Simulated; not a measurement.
# Li3LaBi2, PBE: a self-consistent calculation at fixed positions

Program: an electronic-structure code (development build), plane waves with its own PAW datasets. The cell is a slab in vacuum. It was generated, and needn't be a real material.

## Input

Lengths are in Å, energies in eV and positions fractional. Keys for the starting density, mixing and convergence are left out.

```yaml
crystal:
  lattice:
    - [4.616685, 0.0, 0.0]
    - [-2.313576, 3.991886, 0.0]
    - [0.0, 0.0, 16.961319]
  atoms:
    - { symbol: Li, position: [0.64112, 0.288766, 0.093678] }
    - { symbol: Li, position: [0.323035, 0.656211, 0.397152] }
    - { symbol: Li, position: [0.024403, 0.986737, 0.03766] }
    - { symbol: La, position: [0.995462, 0.977249, 0.245808] }
    - { symbol: Bi, position: [0.654343, 0.327936, 0.35714] }
    - { symbol: Bi, position: [0.342595, 0.665365, 0.158323] }
kpoints:
  mp_grid: { grid: [5, 5, 1], shift: [0.0, 0.0, 0.0] }
magnetization:
  spin_polarized: false
scf:
  occupations: { method: fermi_dirac }
  lower_state_search: "off"
hamiltonian:
  pseudopotentials: { kind: paw }
  xc: pbe
basis:
  ecutwfc: 420
```

## Result

- Free energy: -31659.3279 eV per cell, -5276.5546 eV per atom (its zero depends on the PAW datasets)
- Energy extrapolated to zero smearing: -31659.3013 eV per cell
- Valence electrons: 50
- k-points at the start of the run: 13
- Spin: not polarised

Electrons near each atom are the smooth valence density's integral over a sphere (radii in Å: Li 1.40, La 1.40, Bi 1.40). The spheres may overlap, only waves up to 11 Å⁻¹ are summed, and the values aren't ionic charges.

| Atom | Electrons |
|---|---|
| Li 1 | 2.66 |
| Li 2 | 2.65 |
| Li 3 | 2.37 |
| La 4 | 8.31 |
| Bi 5 | 13.03 |
| Bi 6 | 13.08 |

Long-wave Fourier components of the smooth valence density, as its integral over the cell times exp(-iG·r), in electrons:

| h k l | d, Å | Re | Im |
|---|---|---|---|
| 0 0 1 | 16.961 | 2.00 | -38.5 |
| 0 0 2 | 8.481 | -14.0 | -0.80 |
| 0 0 3 | 5.654 | 0.55 | -5.80 |
| 0 0 4 | 4.240 | -12.9 | 1.65 |
| 1 -1 0 | 3.999 | -3.74 | -0.95 |
| 1 0 0 | 3.994 | -5.79 | -0.47 |
| 0 1 0 | 3.992 | -3.81 | 0.48 |
| 1 -1 1 | 3.892 | 2.21 | 9.77 |
| 1 -1 -1 | 3.892 | 2.34 | 4.77 |
| 1 0 1 | 3.888 | 1.54 | -3.15 |
| 1 0 -1 | 3.888 | 2.88 | -11.4 |
| 0 1 1 | 3.886 | 3.80 | 10.2 |
| 0 1 -1 | 3.886 | 1.64 | 4.68 |
| 1 -1 2 | 3.617 | 11.0 | -2.98 |

This state isn't known to be the ground state.
